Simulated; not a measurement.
# Be3F6, a composed functional: a self-consistent calculation at fixed positions

Program: an electronic-structure code (development build), plane waves with its own PAW datasets. The cell is strained, with displaced atoms. It was generated, and needn't be a real material.

## Input

Lengths are in Å, energies in eV and positions fractional. Keys for the starting density, mixing and convergence are left out.

```yaml
crystal:
  lattice:
    - [4.708126, -0.077651, 0.0958]
    - [-2.42131, 4.098843, -0.151862]
    - [0.105956, -0.132772, 5.384516]
  atoms:
    - { symbol: Be, position: [0.488981, 0.979086, 0.314151] }
    - { symbol: Be, position: [0.979231, 0.474134, 0.692949] }
    - { symbol: Be, position: [0.509248, 0.528921, 0.987778] }
    - { symbol: F, position: [0.421622, 0.285085, 0.203756] }
    - { symbol: F, position: [0.716054, 0.145587, 0.539607] }
    - { symbol: F, position: [0.817899, 0.548485, 0.883314] }
    - { symbol: F, position: [0.255204, 0.401253, 0.787737] }
    - { symbol: F, position: [0.146851, 0.751264, 0.45894] }
    - { symbol: F, position: [0.598113, 0.834131, 0.138775] }
kpoints:
  mp_grid: { grid: [5, 5, 4], shift: [0.0, 0.5, 0.5] }
magnetization:
  spin_polarized: false
scf:
  occupations: { method: fermi_dirac, width: 0.0632 }
  lower_state_search: "off"
hamiltonian:
  pseudopotentials: { kind: paw }
  xc: { exchange: { rpbe: 0.4, slater: 0.6 }, correlation: vwn5 }
basis:
  ecutwfc: 420
```

## Result

- Free energy: -5112.3131 eV per cell, -568.0348 eV per atom (its zero depends on the PAW datasets)
- Energy extrapolated to zero smearing: -5112.3131 eV per cell
- Valence electrons: 48
- k-points at the start of the run: 50
- Spin: not polarised

Electrons near each atom are the smooth valence density's integral over a sphere (radii in Å: Be 1.31, F 0.96). The spheres may overlap, only waves up to 11 Å⁻¹ are summed, and the values aren't ionic charges.

| Atom | Electrons |
|---|---|
| Be 1 | 5.95 |
| Be 2 | 5.53 |
| Be 3 | 6.63 |
| F 4 | 6.78 |
| F 5 | 6.82 |
| F 6 | 6.90 |
| F 7 | 6.82 |
| F 8 | 6.77 |
| F 9 | 6.90 |

Long-wave Fourier components of the smooth valence density, as its integral over the cell times exp(-iG·r), in electrons:

| h k l | d, Å | Re | Im |
|---|---|---|---|
| 0 0 1 | 5.376 | -0.01 | -0.57 |
| 1 -1 0 | 4.126 | -3.66 | -0.77 |
| 0 1 0 | 4.055 | -6.10 | -1.10 |
| 1 0 0 | 4.014 | -6.48 | 1.27 |
| 1 -1 1 | 3.371 | 10.4 | -0.87 |
| 0 1 -1 | 3.317 | -11.0 | 10.4 |
| 1 0 1 | 3.230 | -6.04 | 12.4 |
| 1 0 -1 | 3.203 | -4.73 | -6.59 |
| 1 -1 -1 | 3.183 | 13.7 | 1.46 |
| 0 1 1 | 3.163 | -4.35 | -8.17 |
| 0 0 2 | 2.688 | -0.34 | -0.26 |
| 1 -2 0 | 2.376 | -5.56 | 10.6 |
| 2 -1 0 | 2.352 | -5.48 | -10.8 |
| 1 -1 2 | 2.316 | -3.72 | -3.46 |

This state isn't known to be the ground state.
